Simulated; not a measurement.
# La3NHg, PBE: a self-consistent calculation at fixed positions

Program: an electronic-structure code (development build), plane waves with its own PAW datasets. The cell is a known structure type with other elements put in, then strained and with its atoms displaced. It was generated, and needn't be a real material.

## Input

Lengths are in Å, energies in eV and positions fractional. Keys for the starting density, mixing and convergence are left out.

```yaml
crystal:
  lattice:
    - [5.12459, -0.068687, 0.00076]
    - [-0.068687, 5.364231, -0.041771]
    - [0.00076, -0.041771, 5.344035]
  atoms:
    - { symbol: La, position: [0.55485, 0.477973, 0.966286] }
    - { symbol: La, position: [0.986206, 0.488846, 0.547085] }
    - { symbol: La, position: [0.531029, 0.014474, 0.490889] }
    - { symbol: "N", position: [0.532702, 0.490095, 0.478418] }
    - { symbol: Hg, position: [0.061665, 0.047789, 0.993039] }
kpoints:
  mp_grid: { grid: [4, 4, 4], shift: [0.0, 0.5, 0.0] }
magnetization:
  spin_polarized: false
scf:
  occupations: { method: fermi_dirac }
  lower_state_search: "off"
hamiltonian:
  pseudopotentials: { kind: paw }
  xc: pbe
basis:
  ecutwfc: 420
```

## Result

- Free energy: -32950.9034 eV per cell, -6590.1807 eV per atom (its zero depends on the PAW datasets)
- Energy extrapolated to zero smearing: -32950.8299 eV per cell
- Valence electrons: 58
- k-points at the start of the run: 32
- Spin: not polarised

Electrons near each atom are the smooth valence density's integral over a sphere (radii in Å: La 1.40, N 1.02, Hg 1.40). The spheres may overlap, only waves up to 11 Å⁻¹ are summed, and the values aren't ionic charges.

| Atom | Electrons |
|---|---|
| La 1 | 8.24 |
| La 2 | 8.31 |
| La 3 | 8.20 |
| N 4 | 4.73 |
| Hg 5 | 18.55 |

Long-wave Fourier components of the smooth valence density, as its integral over the cell times exp(-iG·r), in electrons:

| h k l | d, Å | Re | Im |
|---|---|---|---|
| 0 1 0 | 5.362 | 4.22 | -7.68 |
| 0 0 1 | 5.343 | 5.13 | 3.57 |
| 1 0 0 | 5.123 | 4.39 | -0.83 |
| 0 1 -1 | 3.815 | 12.1 | -2.02 |
| 0 1 1 | 3.756 | 13.0 | -5.84 |
| 1 -1 0 | 3.754 | 12.4 | -4.47 |
| 1 0 -1 | 3.698 | 12.7 | -7.95 |
| 1 0 1 | 3.698 | 12.3 | -4.13 |
| 1 1 0 | 3.657 | 9.98 | -10.2 |
| 1 -1 1 | 3.087 | 21.4 | -2.50 |
| 1 -1 -1 | 3.056 | 20.3 | -2.24 |
| 1 1 -1 | 3.033 | 17.1 | -8.66 |
| 1 1 1 | 3.003 | 18.3 | -8.88 |
| 0 2 0 | 2.681 | 21.8 | -5.17 |

This state isn't known to be the ground state.
